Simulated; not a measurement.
# Al10Nd2, PBE +U: a self-consistent calculation at fixed positions

Program: an electronic-structure code (development build), plane waves with its own PAW datasets. The cell is a known structure type with other elements put in, at an estimated volume. It was generated, and needn't be a real material.

## Input

Lengths are in Å, energies in eV and positions fractional. Keys for the starting density, mixing and convergence are left out.

```yaml
crystal:
  lattice:
    - [2.68577804, 4.65190509, 0.0]
    - [-2.68577804, 4.65190509, 4.37069488]
    - [5.37155607, 0.0, 4.37069488]
  atoms:
    - { symbol: Al, position: [0.0, 0.0, 0.5], spin: 0.0 }
    - { symbol: Al, position: [0.5, 0.5, 0.0], spin: 0.0 }
    - { symbol: Al, position: [0.25, 0.25, 0.25], spin: 0.0 }
    - { symbol: Al, position: [0.75, 0.75, 0.75], spin: 0.0 }
    - { symbol: Al, position: [0.0, 0.5, 0.0], spin: 0.0 }
    - { symbol: Al, position: [0.5, 0.0, 0.5], spin: 0.0 }
    - { symbol: Al, position: [0.0, 0.6667, 0.3333], spin: 0.0 }
    - { symbol: Al, position: [0.5, 0.1667, 0.8333], spin: 0.0 }
    - { symbol: Al, position: [0.49995, 0.83335, 0.16665], spin: 0.0 }
    - { symbol: Al, position: [0.99995, 0.33335, 0.66665], spin: 0.0 }
    - { symbol: Nd, position: [0.0, 0.0, 0.0], spin: 3.0 }
    - { symbol: Nd, position: [0.5, 0.5, 0.5], spin: 3.0 }
kpoints:
  mp_grid: { grid: [4, 3, 3], shift: [0.0, 0.5, 0.5] }
magnetization:
  spin_polarized: true
scf:
  occupations: { method: fermi_dirac }
hamiltonian:
  pseudopotentials: { kind: paw }
  xc: pbe
  hubbard: { projectors: atomic, sites: [{ species: Nd, l: f, u_eff: 4.34 }] }
basis:
  ecutwfc: 420
```

## Result

- Free energy: -20037.8653 eV per cell, -1669.8221 eV per atom (its zero depends on the PAW datasets)
- Energy extrapolated to zero smearing: -20037.7620 eV per cell
- Valence electrons: 58
- k-points at the start of the run: 19 (the crystal's symmetry wasn't imposed)
- Spin: collinear
- Total spin moment of the cell: about 6.5 μB

Electrons near each atom are the smooth valence density's integral over a sphere (radii in Å: Al 1.40, Nd 1.40). The spheres may overlap, only waves up to 11 Å⁻¹ are summed, and the values aren't ionic charges. The spin moments are the program's own, from other spheres that don't overlap.

| Atom | Electrons | Spin moment, μB |
|---|---|---|
| Al 1 | 2.31 | -0.01 |
| Al 2 | 2.30 | -0.01 |
| Al 3 | 2.30 | -0.01 |
| Al 4 | 2.30 | -0.01 |
| Al 5 | 2.30 | -0.01 |
| Al 6 | 2.31 | -0.01 |
| Al 7 | 2.30 | 0.01 |
| Al 8 | 2.30 | 0.01 |
| Al 9 | 2.30 | 0.01 |
| Al 10 | 2.30 | 0.01 |
| Nd 11 | 11.55 | 3.09 |
| Nd 12 | 11.55 | 3.09 |

Long-wave Fourier components of the smooth valence density, as its integral over the cell times exp(-iG·r), in electrons:

| h k l | d, Å | Re | Im |
|---|---|---|---|
| 1 1 0 | 4.652 | 13.3 | 0.00 |
| 1 0 1 | 4.652 | 13.3 | 0.00 |
| 0 1 -1 | 4.652 | 13.3 | 0.00 |
| 0 1 1 | 4.371 | 16.0 | 0.00 |
| 1 0 -1 | 3.185 | 14.0 | 0.00 |
| 1 2 1 | 3.185 | 14.0 | 0.00 |
| 1 -1 0 | 3.185 | 14.0 | 0.00 |
| 0 2 0 | 3.185 | 14.0 | 0.00 |
| 1 1 2 | 3.185 | 14.0 | 0.00 |
| 0 0 2 | 3.185 | 14.0 | 0.00 |
| 2 1 1 | 2.686 | 11.6 | 0.00 |
| 1 2 -1 | 2.686 | 11.6 | 0.00 |
| 1 -1 2 | 2.686 | 11.6 | 0.00 |
| 2 2 0 | 2.326 | 8.64 | 0.00 |

This state isn't known to be the ground state. An open f shell has many self-consistent states, and a run often ends in a higher one.
